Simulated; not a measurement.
# ZnI2, PBE: a self-consistent calculation at fixed positions

Program: an electronic-structure code (development build), plane waves with its own PAW datasets. The cell is disordered. It was generated, and needn't be a real material.

## Input

Lengths are in Å, energies in eV and positions fractional. Keys for the starting density, mixing and convergence are left out.

```yaml
crystal:
  lattice:
    - [5.191689, -0.807315, 0.928165]
    - [0.870895, 4.401796, 0.580841]
    - [0.724879, -0.049665, 4.843184]
  atoms:
    - { symbol: Zn, position: [0.082704, 0.034777, 0.837756] }
    - { symbol: I, position: [0.477485, 0.154979, 0.191313] }
    - { symbol: I, position: [0.85499, 0.571682, 0.438938] }
kpoints:
  mp_grid: { grid: [4, 4, 4], shift: [0.0, 0.5, 0.5] }
magnetization:
  spin_polarized: false
scf:
  occupations: { method: fermi_dirac }
  lower_state_search: "off"
hamiltonian:
  pseudopotentials: { kind: paw }
  xc: pbe
basis:
  ecutwfc: 420
```

## Result

- Free energy: -18344.4355 eV per cell, -6114.8118 eV per atom (its zero depends on the PAW datasets)
- Energy extrapolated to zero smearing: -18344.4105 eV per cell
- Valence electrons: 46
- k-points at the start of the run: 32
- Spin: not polarised

Electrons near each atom are the smooth valence density's integral over a sphere (radii in Å: Zn 1.40, I 1.40). The spheres may overlap, only waves up to 11 Å⁻¹ are summed, and the values aren't ionic charges.

| Atom | Electrons |
|---|---|
| Zn 1 | 10.65 |
| I 2 | 14.98 |
| I 3 | 14.99 |

Long-wave Fourier components of the smooth valence density, as the integral over the cell of the density times exp(-iG·r), in electrons:

| h k l | d, Å | Re | Im |
|---|---|---|---|
| 1 0 0 | 5.058 | 3.66 | 3.93 |
| 0 0 1 | 4.603 | -2.36 | -8.95 |
| 0 1 0 | 4.476 | 5.15 | -7.23 |
| 1 0 1 | 4.101 | -1.25 | 3.44 |
| 0 1 1 | 3.446 | 11.1 | -3.58 |
| 1 1 0 | 3.381 | -10.9 | -2.71 |
| 1 -1 0 | 3.324 | 1.32 | -23.1 |
| 1 1 1 | 3.245 | 20.3 | 20.0 |
| 0 1 -1 | 3.015 | 19.4 | -13.1 |
| 1 0 -1 | 2.973 | -10.6 | -23.1 |
| 1 -1 1 | 2.842 | -5.12 | 15.7 |
| 2 0 1 | 2.583 | 18.2 | -14.2 |
| 1 -1 -1 | 2.568 | 12.7 | -6.62 |
| 2 0 0 | 2.529 | 9.96 | 4.18 |

This state isn't known to be the ground state.
